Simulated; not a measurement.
# Pt2CdSr2, a composed functional: a self-consistent calculation at fixed positions

Program: an electronic-structure code (development build), plane waves with its own PAW datasets. The cell is strained, with displaced atoms. It was generated, and needn't be a real material.

## Input

Lengths are in Å, energies in eV and positions fractional. Keys for the starting density, mixing and convergence are left out.

```yaml
crystal:
  lattice:
    - [-2.267937, 3.040675, 4.471396]
    - [4.530025, -0.063716, 0.038258]
    - [2.185, 2.989215, -4.479313]
  atoms:
    - { symbol: Pt, position: [0.692837, 0.440655, 0.708379] }
    - { symbol: Pt, position: [0.315548, 0.529531, 0.284813] }
    - { symbol: Cd, position: [0.017797, 0.997303, 0.946399] }
    - { symbol: Sr, position: [0.732048, 0.214485, 0.283894] }
    - { symbol: Sr, position: [0.28201, 0.788681, 0.687713] }
kpoints:
  mp_grid: { grid: [2, 3, 2], shift: [0, 0, 0] }
magnetization:
  spin_polarized: false
scf:
  occupations: { method: gaussian, width: 0.1019 }
hamiltonian:
  pseudopotentials: { kind: paw }
  xc: { exchange: pbesol, correlation: pbesol, exx: { coeff: 0.108 } }
basis:
  ecutwfc: 420
```

## Result

The hybrid ran on the mesh above. Its free energy and density were then corrected to a 4×5×4 mesh, by adding the change that a PBEsol run showed between the two meshes.

- Free energy: -39996.6507 eV per cell, -7999.3301 eV per atom (its zero depends on the PAW datasets)
- Valence electrons: 76
- k-points at the start of the run: 8
- Spin: not polarised

Electrons near each atom are the smooth valence density's integral over a sphere (radii in Å: Pt 1.40, Cd 1.40, Sr 1.40). The spheres may overlap, only waves up to 11 Å⁻¹ are summed, and the values aren't ionic charges.

| Atom | Electrons |
|---|---|
| Pt 1 | 17.07 |
| Pt 2 | 17.04 |
| Cd 3 | 18.80 |
| Sr 4 | 8.09 |
| Sr 5 | 8.11 |

Long-wave Fourier components of the smooth valence density, as its integral over the cell times exp(-iG·r), in electrons:

| h k l | d, Å | Re | Im |
|---|---|---|---|
| 0 0 1 | 5.012 | 4.78 | 5.14 |
| 1 0 0 | 5.001 | 3.45 | -1.54 |
| 1 0 -1 | 4.494 | 31.3 | -6.93 |
| 0 1 0 | 4.072 | -7.36 | -2.25 |
| 1 -1 -1 | 4.017 | -9.74 | -3.67 |
| 1 -1 0 | 3.670 | 6.17 | -1.85 |
| 0 1 1 | 3.573 | 15.3 | 5.72 |
| 1 0 1 | 3.014 | 4.67 | 3.54 |
| 0 1 -1 | 2.864 | 19.0 | -4.92 |
| 2 -1 -1 | 2.822 | 23.6 | -9.22 |
| 1 1 0 | 2.813 | 33.2 | -0.82 |
| 1 -1 -2 | 2.781 | 23.2 | -11.9 |
| 1 0 -2 | 2.685 | 12.3 | -9.84 |
| 2 0 -1 | 2.680 | 5.34 | -6.68 |

This state isn't known to be the ground state.
